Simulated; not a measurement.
# Ni4W, ωPBEh: a self-consistent calculation at fixed positions

Program: an electronic-structure code (development build), plane waves with its own PAW datasets. The cell is strained, with displaced atoms. It was generated, and needn't be a real material.

## Input

Lengths are in Å, energies in eV and positions fractional. Keys for the starting density, mixing and convergence are left out.

```yaml
crystal:
  lattice:
    - [0.002188, 0.016594, 3.552627]
    - [2.868208, -2.842582, 1.764697]
    - [2.855479, 2.832041, -1.761168]
  atoms:
    - { symbol: Ni, position: [0.350195, 0.795541, 0.585377] }
    - { symbol: Ni, position: [0.19494, 0.379136, 0.775198] }
    - { symbol: Ni, position: [0.541291, 0.22974, 0.394246] }
    - { symbol: Ni, position: [0.778209, 0.623527, 0.216993] }
    - { symbol: W, position: [0.055388, 0.020538, 0.996633] }
kpoints:
  mp_grid: { grid: [4, 3, 3], shift: [0, 0, 0] }
magnetization:
  spin_polarized: false
scf:
  occupations: { method: fermi_dirac, width: 0.0148 }
hamiltonian:
  pseudopotentials: { kind: paw }
  xc: wpbeh
basis:
  ecutwfc: 420
```

## Result

The hybrid ran on the mesh above. Its free energy and density were then corrected to a 6×5×5 mesh, by adding the change that a PBE run showed between the two meshes.

- Free energy: -33727.1966 eV per cell, -6745.4393 eV per atom (its zero depends on the PAW datasets)
- Valence electrons: 86
- k-points at the start of the run: 19
- Spin: not polarised

Electrons near each atom are the smooth valence density's integral over a sphere (radii in Å: Ni 1.38, W 1.40). The spheres may overlap, only waves up to 11 Å⁻¹ are summed, and the values aren't ionic charges.

| Atom | Electrons |
|---|---|
| Ni 1 | 18.21 |
| Ni 2 | 18.24 |
| Ni 3 | 18.29 |
| Ni 4 | 18.16 |
| W 5 | 12.59 |

Long-wave Fourier components of the smooth valence density, as the integral over the cell of the density times exp(-iG·r), in electrons:

| h k l | d, Å | Re | Im |
|---|---|---|---|
| 0 1 0 | 4.043 | -6.32 | -1.54 |
| 0 0 1 | 4.028 | -10.1 | -1.28 |
| 1 0 0 | 3.026 | -7.45 | -9.52 |
| 1 1 0 | 3.020 | -6.85 | -2.46 |
| 1 0 -1 | 3.017 | -8.43 | -1.43 |
| 1 1 -1 | 3.001 | -6.59 | -7.51 |
| 0 1 1 | 2.862 | 2.18 | -0.20 |
| 0 1 -1 | 2.845 | -4.91 | -1.78 |
| 1 -1 -1 | 2.080 | 44.6 | 7.89 |
| 1 -1 0 | 2.080 | 0.27 | -6.37 |
| 1 1 1 | 2.078 | -6.32 | -1.87 |
| 1 0 1 | 2.077 | 45.2 | 9.56 |
| 1 2 0 | 2.074 | 45.3 | 2.95 |
| 1 0 -2 | 2.068 | -4.03 | -0.98 |

This state isn't known to be the ground state. Spin polarisation was switched off, and a magnetic state may lie much lower.
